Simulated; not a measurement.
# P2Ni2Y, a composed functional: a self-consistent calculation at fixed positions

Program: an electronic-structure code (development build), plane waves with its own PAW datasets. The cell is strained, with displaced atoms. It was generated, and needn't be a real material.

## Input

Lengths are in Å, energies in eV and positions fractional. Keys for the starting density, mixing and convergence are left out.

```yaml
crystal:
  lattice:
    - [-0.013487, 3.754606, 0.047262]
    - [3.90343, -0.013487, -0.023039]
    - [1.972829, 1.813415, -4.285447]
  atoms:
    - { symbol: P, position: [0.361745, 0.256028, 0.283151] }
    - { symbol: P, position: [0.645139, 0.660931, 0.721059] }
    - { symbol: Ni, position: [0.775659, 0.287427, 0.497627] }
    - { symbol: Ni, position: [0.27004, 0.728614, 0.476477] }
    - { symbol: "Y", position: [0.950846, 0.900593, 0.063013] }
kpoints:
  mp_grid: { grid: [5, 5, 4], shift: [0.0, 0.5, 0.5] }
magnetization:
  spin_polarized: false
scf:
  occupations: { method: fermi_dirac }
  lower_state_search: "off"
hamiltonian:
  pseudopotentials: { kind: paw }
  xc: { exchange: b88, correlation: pbe }
basis:
  ecutwfc: 420
```

## Result

- Free energy: -17078.0684 eV per cell, -3415.6137 eV per atom (its zero depends on the PAW datasets)
- Energy extrapolated to zero smearing: -17078.0416 eV per cell
- Valence electrons: 57
- k-points at the start of the run: 50
- Spin: not polarised

Electrons near each atom are the smooth valence density's integral over a sphere (radii in Å: P 1.39, Ni 1.38, Y 1.40). The spheres may overlap, only waves up to 11 Å⁻¹ are summed, and the values aren't ionic charges.

| Atom | Electrons |
|---|---|
| P 1 | 5.94 |
| P 2 | 5.42 |
| Ni 3 | 18.77 |
| Ni 4 | 19.01 |
| Y 5 | 9.32 |

Long-wave Fourier components of the smooth valence density, as its integral over the cell times exp(-iG·r), in electrons:

| h k l | d, Å | Re | Im |
|---|---|---|---|
| 0 0 1 | 4.296 | -25.3 | -5.42 |
| 0 1 1 | 3.570 | 9.34 | 0.60 |
| 0 1 0 | 3.537 | -1.61 | 3.65 |
| 1 0 0 | 3.473 | 3.46 | 1.91 |
| 1 0 1 | 3.408 | 0.71 | -0.27 |
| 1 -1 0 | 2.715 | -18.6 | 0.16 |
| 1 1 1 | 2.696 | -18.4 | 5.82 |
| 1 -1 -1 | 2.324 | 26.6 | -3.75 |
| 0 1 2 | 2.323 | -2.63 | -1.18 |
| 1 0 -1 | 2.306 | 5.35 | 2.11 |
| 0 1 -1 | 2.296 | 6.14 | 3.16 |
| 1 1 0 | 2.294 | 23.7 | -1.82 |
| 1 1 2 | 2.273 | 25.7 | -0.18 |
| 1 -1 1 | 2.267 | 24.9 | -2.25 |

This state isn't known to be the ground state.
